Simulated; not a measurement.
# Mn4Y2, PBE: a self-consistent calculation at fixed positions

Program: an electronic-structure code (development build), plane waves with its own PAW datasets. The cell is a slab in vacuum. It was generated, and needn't be a real material.

## Input

Lengths are in Å, energies in eV and positions fractional. Keys for the starting density, mixing and convergence are left out.

```yaml
crystal:
  lattice:
    - [5.334357, 0.0, 0.0]
    - [-0.085998, 5.124908, 0.0]
    - [0.0, 0.0, 13.479477]
  atoms:
    - { symbol: Mn, position: [0.713116, 0.559695, 0.051565] }
    - { symbol: Mn, position: [0.940178, 0.331255, 0.166163] }
    - { symbol: Mn, position: [0.94098, 0.776835, 0.167439] }
    - { symbol: Mn, position: [0.211197, 0.575811, 0.042983] }
    - { symbol: "Y", position: [0.446881, 0.551829, 0.245605] }
    - { symbol: "Y", position: [0.441265, 0.063086, 0.108553] }
kpoints:
  mp_grid: { grid: [4, 4, 1], shift: [0.0, 0.5, 0.0] }
magnetization:
  spin_polarized: false
scf:
  occupations: { method: fermi_dirac }
  lower_state_search: "off"
hamiltonian:
  pseudopotentials: { kind: paw }
  xc: pbe
basis:
  ecutwfc: 420
```

## Result

- Free energy: -23284.2550 eV per cell, -3880.7092 eV per atom (its zero depends on the PAW datasets)
- Energy extrapolated to zero smearing: -23283.9643 eV per cell
- Valence electrons: 82
- k-points at the start of the run: 8
- Spin: not polarised

Electrons near each atom are the smooth valence density's integral over a sphere (radii in Å: Mn 1.40, Y 1.40). The spheres may overlap, only waves up to 11 Å⁻¹ are summed, and the values aren't ionic charges.

| Atom | Electrons |
|---|---|
| Mn 1 | 14.55 |
| Mn 2 | 14.55 |
| Mn 3 | 14.59 |
| Mn 4 | 14.35 |
| Y 5 | 8.89 |
| Y 6 | 8.93 |

Long-wave Fourier components of the smooth valence density, as its integral over the cell times exp(-iG·r), in electrons:

| h k l | d, Å | Re | Im |
|---|---|---|---|
| 0 0 1 | 13.479 | 51.3 | -51.2 |
| 0 0 2 | 6.740 | 1.59 | -49.1 |
| 1 0 0 | 5.334 | 9.39 | 4.07 |
| 0 1 0 | 5.125 | -28.0 | 11.6 |
| 1 0 1 | 4.960 | 10.6 | -6.44 |
| 1 0 -1 | 4.960 | 1.67 | 10.9 |
| 0 1 1 | 4.790 | -14.1 | 21.7 |
| 0 1 -1 | 4.790 | -24.0 | -4.71 |
| 0 0 3 | 4.493 | -13.8 | -18.8 |
| 1 0 2 | 4.182 | 0.29 | -15.7 |
| 1 0 -2 | 4.182 | -11.7 | 8.96 |
| 0 1 2 | 4.080 | -4.03 | 14.8 |
| 0 1 -2 | 4.080 | -12.6 | -5.53 |
| 1 -1 0 | 3.727 | -3.66 | -3.97 |

This state isn't known to be the ground state.
